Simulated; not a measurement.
# K2OsCl6, PBE: a self-consistent calculation at fixed positions

Program: an electronic-structure code (development build), plane waves with its own PAW datasets. The cell is strained, with displaced atoms. It was generated, and needn't be a real material.

## Input

Lengths are in Å, energies in eV and positions fractional. Keys for the starting density, mixing and convergence are left out.

```yaml
crystal:
  lattice:
    - [-0.151525, 4.784412, 4.926874]
    - [4.729468, 0.02566, 4.749689]
    - [4.766046, 4.643806, -0.010918]
  atoms:
    - { symbol: K, position: [0.241097, 0.248847, 0.264523] }
    - { symbol: K, position: [0.758812, 0.762052, 0.738704] }
    - { symbol: Os, position: [0.989551, 0.004476, 0.017288] }
    - { symbol: Cl, position: [0.747166, 0.256696, 0.238708] }
    - { symbol: Cl, position: [0.241164, 0.757531, 0.240351] }
    - { symbol: Cl, position: [0.245736, 0.753341, 0.74785] }
    - { symbol: Cl, position: [0.745065, 0.258487, 0.771629] }
    - { symbol: Cl, position: [0.235388, 0.24518, 0.755751] }
    - { symbol: Cl, position: [0.756656, 0.7469, 0.25769] }
kpoints:
  mp_grid: { grid: [3, 4, 4], shift: [0.5, 0.5, 0.5] }
magnetization:
  spin_polarized: false
scf:
  occupations: { method: fermi_dirac }
  lower_state_search: "off"
hamiltonian:
  pseudopotentials: { kind: paw }
  xc: pbe
basis:
  ecutwfc: 420
```

## Result

- Free energy: -20947.0415 eV per cell, -2327.4491 eV per atom (its zero depends on the PAW datasets)
- Energy extrapolated to zero smearing: -20946.9070 eV per cell
- Valence electrons: 76
- k-points at the start of the run: 24
- Spin: not polarised

Electrons near each atom are the smooth valence density's integral over a sphere (radii in Å: K 1.40, Os 1.40, Cl 1.28). The spheres may overlap, only waves up to 11 Å⁻¹ are summed, and the values aren't ionic charges.

| Atom | Electrons |
|---|---|
| K 1 | 7.81 |
| K 2 | 7.81 |
| Os 3 | 14.92 |
| Cl 4 | 6.28 |
| Cl 5 | 6.32 |
| Cl 6 | 6.20 |
| Cl 7 | 6.28 |
| Cl 8 | 6.25 |
| Cl 9 | 6.24 |

Long-wave Fourier components of the smooth valence density, as the integral over the cell of the density times exp(-iG·r), in electrons:

| h k l | d, Å | Re | Im |
|---|---|---|---|
| 1 0 0 | 5.709 | 15.1 | 0.87 |
| 0 0 1 | 5.488 | 13.3 | -1.36 |
| 1 1 1 | 5.476 | 15.2 | -0.90 |
| 0 1 0 | 5.437 | 13.6 | -0.36 |
| 1 1 0 | 4.839 | 9.62 | 0.23 |
| 0 1 1 | 4.820 | 9.29 | -2.35 |
| 1 0 1 | 4.698 | 9.42 | 0.04 |
| 1 0 -1 | 3.482 | 12.8 | 2.19 |
| 2 1 1 | 3.430 | 13.1 | -0.35 |
| 1 -1 0 | 3.404 | 12.9 | 0.12 |
| 1 2 1 | 3.351 | 12.6 | -2.89 |
| 1 1 2 | 3.326 | 12.7 | -2.62 |
| 0 1 -1 | 3.315 | 12.6 | -0.48 |
| 2 1 0 | 2.975 | 6.71 | 0.91 |

This state isn't known to be the ground state.
